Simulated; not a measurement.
# Cl8Tl2Au2, r2SCAN: a self-consistent calculation at fixed positions

Program: an electronic-structure code (development build), plane waves with its own PAW datasets. The cell is a known structure type with other elements put in, then strained and with its atoms displaced. It was generated, and needn't be a real material.

## Input

Lengths are in Å, energies in eV and positions fractional. Keys for the starting density, mixing and convergence are left out.

```yaml
crystal:
  lattice:
    - [-0.020252, 4.152025, -0.058255]
    - [3.224078, -2.169407, 5.904687]
    - [10.54199, 2.104106, -5.87173]
  atoms:
    - { symbol: Cl, position: [0.302483, 0.14441, 0.155574] }
    - { symbol: Cl, position: [0.814061, 0.35713, 0.34508] }
    - { symbol: Cl, position: [0.667844, 0.86112, 0.867167] }
    - { symbol: Cl, position: [0.196527, 0.640392, 0.646416] }
    - { symbol: Cl, position: [0.193618, 0.31047, 0.91532] }
    - { symbol: Cl, position: [0.339424, 0.171902, 0.60315] }
    - { symbol: Cl, position: [0.746953, 0.648243, 0.102548] }
    - { symbol: Cl, position: [0.675792, 0.832903, 0.416057] }
    - { symbol: Tl, position: [0.745845, 0.250461, 0.733166] }
    - { symbol: Tl, position: [0.244854, 0.733334, 0.251311] }
    - { symbol: Au, position: [0.001079, 0.012276, 0.001703] }
    - { symbol: Au, position: [0.493398, 0.516175, 0.494921] }
kpoints:
  mp_grid: { grid: [5, 3, 2], shift: [0.0, 0.0, 0.5] }
magnetization:
  spin_polarized: false
scf:
  occupations: { method: cold, width: 0.0565 }
  lower_state_search: "off"
hamiltonian:
  pseudopotentials: { kind: paw }
  xc: r2scan
basis:
  ecutwfc: 500
```

## Result

- Free energy: -57918.2696 eV per cell, -4826.5225 eV per atom (its zero depends on the PAW datasets)
- Energy extrapolated to zero smearing: -57918.2712 eV per cell
- Valence electrons: 120
- k-points at the start of the run: 15
- Spin: not polarised

Electrons near each atom are the smooth valence density's integral over a sphere (radii in Å: Cl 1.28, Tl 1.40, Au 1.40). The spheres may overlap, only waves up to 11 Å⁻¹ are summed, and the values aren't ionic charges.

| Atom | Electrons |
|---|---|
| Cl 1 | 6.14 |
| Cl 2 | 6.13 |
| Cl 3 | 6.19 |
| Cl 4 | 6.20 |
| Cl 5 | 6.22 |
| Cl 6 | 6.22 |
| Cl 7 | 6.13 |
| Cl 8 | 6.20 |
| Tl 9 | 11.22 |
| Tl 10 | 11.17 |
| Au 11 | 17.79 |
| Au 12 | 17.75 |

Long-wave Fourier components of the smooth valence density, as its integral over the cell times exp(-iG·r), in electrons:

| h k l | d, Å | Re | Im |
|---|---|---|---|
| 0 0 1 | 12.061 | -0.97 | -1.63 |
| 0 1 0 | 6.695 | -1.17 | -0.68 |
| 0 0 2 | 6.031 | 14.3 | -2.22 |
| 0 1 -1 | 5.866 | 14.3 | -5.33 |
| 0 1 1 | 5.841 | 50.0 | -0.35 |
| 0 1 -2 | 4.492 | 4.13 | 1.13 |
| 0 1 2 | 4.470 | -0.77 | 2.01 |
| 0 0 3 | 4.021 | 3.56 | 1.17 |
| 1 -1 1 | 3.947 | 4.03 | -1.75 |
| 1 -1 0 | 3.939 | 17.8 | 4.37 |
| 1 0 1 | 3.884 | 21.0 | -0.77 |
| 1 0 0 | 3.880 | -3.37 | -0.59 |
| 1 -1 2 | 3.588 | 31.5 | 5.75 |
| 1 -1 -1 | 3.571 | 15.9 | 1.37 |

This state isn't known to be the ground state.
